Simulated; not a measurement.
# Ge6Co6Zr, a composed functional: a self-consistent calculation at fixed positions

Program: an electronic-structure code (development build), plane waves with its own PAW datasets. The cell is a crystal's, with a point defect. It was generated, and needn't be a real material.

## Input

Lengths are in Å, energies in eV and positions fractional. Keys for the starting density, mixing and convergence are left out.

```yaml
crystal:
  lattice:
    - [2.469509, 4.259445, -0.033853]
    - [-2.403138, 4.221125, -0.016048]
    - [-0.027469, -0.044449, 7.514958]
  atoms:
    - { symbol: Ge, position: [0.348235, 0.28106, 0.998062] }
    - { symbol: Co, position: [0.665724, 0.685523, 0.007088] }
    - { symbol: Ge, position: [0.007613, 0.995957, 0.339769] }
    - { symbol: Ge, position: [0.002413, 0.010056, 0.664777] }
    - { symbol: Zr, position: [0.99748, 0.015164, 0.005379] }
    - { symbol: Co, position: [0.529449, 0.478907, 0.265123] }
    - { symbol: Co, position: [0.459702, 0.037413, 0.2515] }
    - { symbol: Co, position: [0.93458, 0.518095, 0.253531] }
    - { symbol: Co, position: [0.951855, 0.500967, 0.735408] }
    - { symbol: Co, position: [0.4906, 0.991404, 0.740106] }
    - { symbol: Ge, position: [0.488503, 0.527058, 0.731592] }
    - { symbol: Ge, position: [0.339654, 0.307917, 0.507598] }
    - { symbol: Ge, position: [0.630645, 0.657584, 0.503884] }
kpoints:
  mp_grid: { grid: [4, 4, 3], shift: [0.5, 0.0, 0.5] }
magnetization:
  spin_polarized: false
scf:
  occupations: { method: methfessel_paxton, width: 0.1068 }
  lower_state_search: "off"
hamiltonian:
  pseudopotentials: { kind: paw }
  xc: { exchange: { pbe: 0.8, slater: 0.2 }, correlation: lyp }
basis:
  ecutwfc: 420
```

## Result

- Free energy: -60426.5541 eV per cell, -4648.1965 eV per atom (its zero depends on the PAW datasets)
- Energy extrapolated to zero smearing: -60426.5557 eV per cell
- Valence electrons: 198
- k-points at the start of the run: 24
- Spin: not polarised

Electrons near each atom are the smooth valence density's integral over a sphere (radii in Å: Ge 1.40, Co 1.39, Zr 1.40). The spheres may overlap, only waves up to 11 Å⁻¹ are summed, and the values aren't ionic charges.

| Atom | Electrons |
|---|---|
| Ge 1 | 13.68 |
| Co 2 | 17.31 |
| Ge 3 | 13.48 |
| Ge 4 | 13.61 |
| Zr 5 | 10.33 |
| Co 6 | 17.64 |
| Co 7 | 17.58 |
| Co 8 | 17.54 |
| Co 9 | 17.58 |
| Co 10 | 17.79 |
| Ge 11 | 14.23 |
| Ge 12 | 13.78 |
| Ge 13 | 14.20 |

Long-wave Fourier components of the smooth valence density, as its integral over the cell times exp(-iG·r), in electrons:

| h k l | d, Å | Re | Im |
|---|---|---|---|
| 0 0 1 | 7.514 | -5.96 | -3.03 |
| 1 0 0 | 4.253 | -23.8 | 8.93 |
| 1 1 0 | 4.240 | -26.1 | -19.5 |
| 0 1 0 | 4.196 | -13.2 | -1.00 |
| 0 0 2 | 3.757 | -35.9 | -6.06 |
| 1 0 -1 | 3.721 | -4.68 | 1.58 |
| 1 1 -1 | 3.711 | -12.0 | 2.51 |
| 1 0 1 | 3.682 | 0.61 | 7.03 |
| 1 1 1 | 3.674 | -9.22 | -4.05 |
| 0 1 1 | 3.664 | -3.00 | 5.87 |
| 0 1 -1 | 3.663 | 5.77 | -0.63 |
| 1 0 -2 | 2.833 | -4.52 | -4.66 |
| 1 1 -2 | 2.828 | 4.03 | 1.49 |
| 0 1 2 | 2.800 | 3.66 | 2.63 |

This state isn't known to be the ground state.
